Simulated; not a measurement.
# F12Ag2Pd2, r2SCAN: a self-consistent calculation at fixed positions

Program: an electronic-structure code (development build), plane waves with its own PAW datasets. The cell is strained, with displaced atoms. It was generated, and needn't be a real material.

## Input

Lengths are in Å, energies in eV and positions fractional. Keys for the starting density, mixing and convergence are left out.

```yaml
crystal:
  lattice:
    - [2.529143, 4.443565, -0.029247]
    - [-5.168702, -0.054738, 0.030905]
    - [-2.405067, -1.349444, 9.969568]
  atoms:
    - { symbol: F, position: [0.364958, 0.956201, 0.134665] }
    - { symbol: F, position: [0.643074, 0.034681, 0.875388] }
    - { symbol: F, position: [0.021056, 0.490315, 0.356671] }
    - { symbol: F, position: [0.98432, 0.505561, 0.644795] }
    - { symbol: Ag, position: [0.501146, 0.489349, 0.497333] }
    - { symbol: F, position: [0.735094, 0.884387, 0.361796] }
    - { symbol: F, position: [0.261106, 0.135872, 0.631181] }
    - { symbol: Ag, position: [0.982953, 0.982165, 0.995325] }
    - { symbol: F, position: [0.434592, 0.181999, 0.373189] }
    - { symbol: F, position: [0.556359, 0.824127, 0.629323] }
    - { symbol: F, position: [0.96101, 0.261452, 0.13535] }
    - { symbol: F, position: [0.013949, 0.75486, 0.871819] }
    - { symbol: F, position: [0.649601, 0.527401, 0.147379] }
    - { symbol: F, position: [0.339735, 0.444752, 0.872037] }
    - { symbol: Pd, position: [0.712855, 0.248183, 0.251948] }
    - { symbol: Pd, position: [0.317177, 0.826241, 0.746552] }
kpoints:
  mp_grid: { grid: [4, 4, 2], shift: [0.0, 0.5, 0.0] }
magnetization:
  spin_polarized: false
scf:
  occupations: { method: fermi_dirac, width: 0.0818 }
  lower_state_search: "off"
hamiltonian:
  pseudopotentials: { kind: paw }
  xc: r2scan
basis:
  ecutwfc: 500
```

## Result

- Free energy: -38881.7388 eV per cell, -2430.1087 eV per atom (its zero depends on the PAW datasets)
- Energy extrapolated to zero smearing: -38881.6226 eV per cell
- Valence electrons: 158
- k-points at the start of the run: 16
- Spin: not polarised

Electrons near each atom are the smooth valence density's integral over a sphere (radii in Å: F 0.96, Ag 1.40, Pd 1.40). The spheres may overlap, only waves up to 11 Å⁻¹ are summed, and the values aren't ionic charges.

| Atom | Electrons |
|---|---|
| F 1 | 6.66 |
| F 2 | 6.75 |
| F 3 | 6.77 |
| F 4 | 6.64 |
| Ag 5 | 17.84 |
| F 6 | 6.70 |
| F 7 | 6.75 |
| Ag 8 | 17.90 |
| F 9 | 6.68 |
| F 10 | 6.67 |
| F 11 | 6.68 |
| F 12 | 6.67 |
| F 13 | 6.82 |
| F 14 | 6.61 |
| Pd 15 | 18.63 |
| Pd 16 | 17.73 |

Long-wave Fourier components of the smooth valence density, as the integral over the cell of the density times exp(-iG·r), in electrons:

| h k l | d, Å | Re | Im |
|---|---|---|---|
| 0 0 1 | 9.951 | -0.07 | -0.90 |
| 0 0 2 | 4.975 | -6.69 | 1.54 |
| 0 1 0 | 4.418 | 7.93 | -2.37 |
| 1 -1 -1 | 4.399 | 6.17 | -0.54 |
| 1 0 0 | 4.376 | -12.0 | 2.92 |
| 1 -1 0 | 4.288 | -5.24 | -4.29 |
| 0 1 1 | 4.274 | -4.35 | 10.2 |
| 1 0 -1 | 4.221 | -3.80 | 3.37 |
| 0 1 -1 | 3.837 | 58.1 | -4.25 |
| 1 0 1 | 3.820 | 59.6 | 1.53 |
| 1 -1 -2 | 3.802 | 57.6 | -1.36 |
| 1 -1 1 | 3.597 | -3.89 | 2.18 |
| 0 1 2 | 3.571 | -5.52 | 2.83 |
| 1 0 -2 | 3.531 | 10.5 | -1.47 |

This state isn't known to be the ground state.
